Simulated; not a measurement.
# Cu4Sb2, PBE with spin-orbit coupling: a self-consistent calculation at fixed positions

Program: an electronic-structure code (development build), plane waves with its own PAW datasets. The cell is strained, with displaced atoms. It was generated, and needn't be a real material.

## Input

Lengths are in Å, energies in eV and positions fractional. Keys for the starting density, mixing and convergence are left out.

```yaml
crystal:
  lattice:
    - [4.063419, 0.069494, 0.111718]
    - [0.069494, 4.070572, -0.007332]
    - [0.17046, -0.011188, 6.31292]
  atoms:
    - { symbol: Cu, position: [0.027827, 0.961204, 0.024893] }
    - { symbol: Cu, position: [0.398909, 0.484697, 0.008113] }
    - { symbol: Cu, position: [0.884489, 0.578542, 0.267284] }
    - { symbol: Cu, position: [0.491075, 0.022985, 0.709475] }
    - { symbol: Sb, position: [0.036605, 0.516659, 0.696099] }
    - { symbol: Sb, position: [0.487177, 0.044007, 0.295128] }
kpoints:
  mp_grid: { grid: [5, 5, 3], shift: [0.5, 0.0, 0.0] }
magnetization:
  noncollinear: true
  spin_orbit: true
scf:
  occupations: { method: fermi_dirac, width: 0.0186 }
hamiltonian:
  pseudopotentials: { kind: paw_fr }
  xc: pbe
basis:
  ecutwfc: 420
```

## Result

- Free energy: -39474.8921 eV per cell, -6579.1487 eV per atom (its zero depends on the PAW datasets)
- Energy extrapolated to zero smearing: -39474.8903 eV per cell
- Valence electrons: 106
- k-points at the start of the run: 38
- Spin: spinor wavefunctions, with every site's spin moment under 0.01 μB

Electrons near each atom are the smooth valence density's integral over a sphere (radii in Å: Cu 1.40, Sb 1.40). The spheres may overlap, only waves up to 11 Å⁻¹ are summed, and the values aren't ionic charges.

| Atom | Electrons |
|---|---|
| Cu 1 | 18.69 |
| Cu 2 | 18.66 |
| Cu 3 | 18.64 |
| Cu 4 | 18.43 |
| Sb 5 | 13.11 |
| Sb 6 | 13.26 |

Long-wave Fourier components of the smooth valence density, as its integral over the cell times exp(-iG·r), in electrons:

| h k l | d, Å | Re | Im |
|---|---|---|---|
| 0 0 1 | 6.306 | 20.9 | -4.36 |
| 0 1 0 | 4.069 | 1.02 | 5.91 |
| 1 0 0 | 4.057 | -1.40 | -5.97 |
| 1 0 1 | 3.500 | 16.4 | -21.4 |
| 0 1 -1 | 3.427 | -8.73 | -6.01 |
| 0 1 1 | 3.411 | 4.05 | 10.8 |
| 1 0 -1 | 3.330 | -6.58 | -1.89 |
| 0 0 2 | 3.153 | -13.5 | -11.0 |
| 1 1 0 | 2.924 | -20.0 | 13.1 |
| 1 -1 0 | 2.825 | -9.84 | -16.6 |
| 1 1 1 | 2.689 | 28.8 | 6.70 |
| 1 -1 1 | 2.619 | 18.2 | -7.09 |
| 1 1 -1 | 2.617 | 37.5 | 11.0 |
| 1 0 2 | 2.558 | -0.21 | -19.4 |

This state isn't known to be the ground state.
